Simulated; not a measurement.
# SiB, r2SCAN: a self-consistent calculation at fixed positions

Program: an electronic-structure code (development build), plane waves with its own PAW datasets. The system is an isolated atom, molecule or cluster in a periodic box.

## Input

Lengths are in Å, energies in eV and positions fractional. Keys for the starting density, mixing and convergence are left out.

```yaml
crystal:
  lattice:
    - [11.411126, 0.0, 0.0]
    - [0.0, 9.96771, 0.0]
    - [0.0, 0.0, 9.398206]
  atoms:
    - { symbol: Si, position: [0.834284, 0.804679, 0.600075] }
    - { symbol: B, position: [0.733846, 0.942152, 0.563584] }
kpoints:
  mp_grid: { grid: [1, 1, 1], shift: [0.0, 0.0, 0.0] }
magnetization:
  spin_polarized: false
scf:
  occupations: { method: fermi_dirac, width: 0.051 }
  lower_state_search: "off"
hamiltonian:
  pseudopotentials: { kind: paw }
  xc: r2scan
basis:
  ecutwfc: 500
```

## Result

- Free energy: -787.0366 eV per cell, -393.5183 eV per atom (its zero depends on the PAW datasets)
- Energy extrapolated to zero smearing: -786.9706 eV per cell
- Valence electrons: 7
- k-points at the start of the run: 1
- Spin: not polarised

Electrons near each atom are the smooth valence density's integral over a sphere (radii in Å: Si 1.40, B 1.15). The spheres may overlap, only waves up to 11 Å⁻¹ are summed, and the values aren't ionic charges.

| Atom | Electrons |
|---|---|
| Si 1 | 3.03 |
| B 2 | 2.29 |

Long-wave Fourier components of the smooth valence density, as its integral over the cell times exp(-iG·r), in electrons:

| h k l | d, Å | Re | Im |
|---|---|---|---|
| 1 0 0 | 11.411 | 1.54 | 5.96 |
| 0 1 0 | 9.968 | 3.83 | 4.33 |
| 0 0 1 | 9.398 | -5.29 | 3.08 |
| 1 1 0 | 7.507 | -3.18 | 4.72 |
| 1 -1 0 | 7.507 | 3.99 | 2.07 |
| 1 0 1 | 7.255 | -3.66 | -3.74 |
| 1 0 -1 | 7.255 | 1.53 | -5.34 |
| 0 1 1 | 6.838 | -5.02 | -1.63 |
| 0 1 -1 | 6.838 | -0.98 | -4.75 |
| 1 1 1 | 5.865 | 0.34 | -5.03 |
| 1 1 -1 | 5.865 | 4.44 | -2.17 |
| 1 -1 1 | 5.865 | -3.61 | 0.12 |
| 1 -1 -1 | 5.865 | -2.24 | -3.62 |
| 2 0 0 | 5.706 | -3.70 | 1.95 |

This state isn't known to be the ground state.
